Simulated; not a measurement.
# Fe2C2O6, a composed functional: a self-consistent calculation at fixed positions

Program: an electronic-structure code (development build), plane waves with its own PAW datasets. The cell matches entry 9014237 of the Crystallography Open Database, at 0.974 times its volume per atom.

## Input

Lengths are in Å, energies in eV and positions fractional. Keys for the starting density, mixing and convergence are left out.

```yaml
crystal:
  lattice:
    - [2.26965415, 1.31038203, 4.71873936]
    - [-2.26965415, 1.31038203, 4.71873936]
    - [0.0, -2.62077396, 4.71873936]
  atoms:
    - { symbol: Fe, position: [0.0, 0.0, 0.0] }
    - { symbol: Fe, position: [0.5, 0.5, 0.5] }
    - { symbol: C, position: [0.25, 0.25, 0.25] }
    - { symbol: C, position: [0.75, 0.75, 0.75] }
    - { symbol: O, position: [0.5279, 0.9721, 0.25] }
    - { symbol: O, position: [0.25, 0.5279, 0.9721] }
    - { symbol: O, position: [0.9721, 0.25, 0.5279] }
    - { symbol: O, position: [0.4721, 0.0279, 0.75] }
    - { symbol: O, position: [0.75, 0.4721, 0.0279] }
    - { symbol: O, position: [0.0279, 0.75, 0.4721] }
kpoints:
  mp_grid: { grid: [5, 5, 5], shift: [0.5, 0.5, 0.5] }
magnetization:
  spin_polarized: true
scf:
  occupations: { method: cold, width: 0.0313 }
hamiltonian:
  pseudopotentials: { kind: paw }
  xc: { exchange: r2scan, correlation: pbesol }
basis:
  ecutwfc: 500
```

## Result

- Free energy: -12902.9287 eV per cell, -1290.2929 eV per atom (its zero depends on the PAW datasets)
- Energy extrapolated to zero smearing: -12902.9287 eV per cell
- Valence electrons: 76
- k-points at the start of the run: 63 (the crystal's symmetry wasn't imposed)
- Spin: collinear
- Total spin moment of the cell: about 0.0 μB

Electrons near each atom are the smooth valence density's integral over a sphere (radii in Å: Fe 1.40, C 1.06, O 0.95). The spheres may overlap, only waves up to 11 Å⁻¹ are summed, and the values aren't ionic charges. The spin moments are the program's own, from other spheres that don't overlap.

| Atom | Electrons | Spin moment, μB |
|---|---|---|
| Fe 1 | 15.84 | -3.37 |
| Fe 2 | 15.84 | 3.37 |
| C 3 | 6.27 | 0.00 |
| C 4 | 6.27 | 0.00 |
| O 5 | 6.13 | 0.00 |
| O 6 | 6.13 | 0.00 |
| O 7 | 6.13 | 0.00 |
| O 8 | 6.13 | 0.00 |
| O 9 | 6.13 | 0.00 |
| O 10 | 6.13 | 0.00 |

Long-wave Fourier components of the smooth valence density, as its integral over the cell times exp(-iG·r), in electrons:

| h k l | d, Å | Re | Im |
|---|---|---|---|
| 0 0 1 | 3.788 | 0.03 | 0.00 |
| 0 1 0 | 3.788 | -0.03 | 0.00 |
| 0 1 1 | 3.437 | 13.5 | 0.00 |
| 1 0 1 | 3.437 | 13.4 | 0.00 |
| 1 1 0 | 3.437 | 13.4 | 0.00 |
| 1 1 2 | 2.630 | 29.8 | 0.00 |
| 1 2 1 | 2.630 | 29.8 | 0.00 |
| 2 1 1 | 2.630 | 29.6 | 0.00 |
| 2 2 2 | 2.359 | -5.67 | 0.00 |
| 2 1 2 | 2.297 | 0.05 | 0.00 |
| 2 2 1 | 2.297 | -0.05 | 0.00 |
| 1 -1 0 | 2.270 | 12.3 | 0.00 |
| 0 1 -1 | 2.270 | 12.2 | 0.00 |
| 1 0 -1 | 2.270 | 12.3 | 0.00 |

This state isn't known to be the ground state.
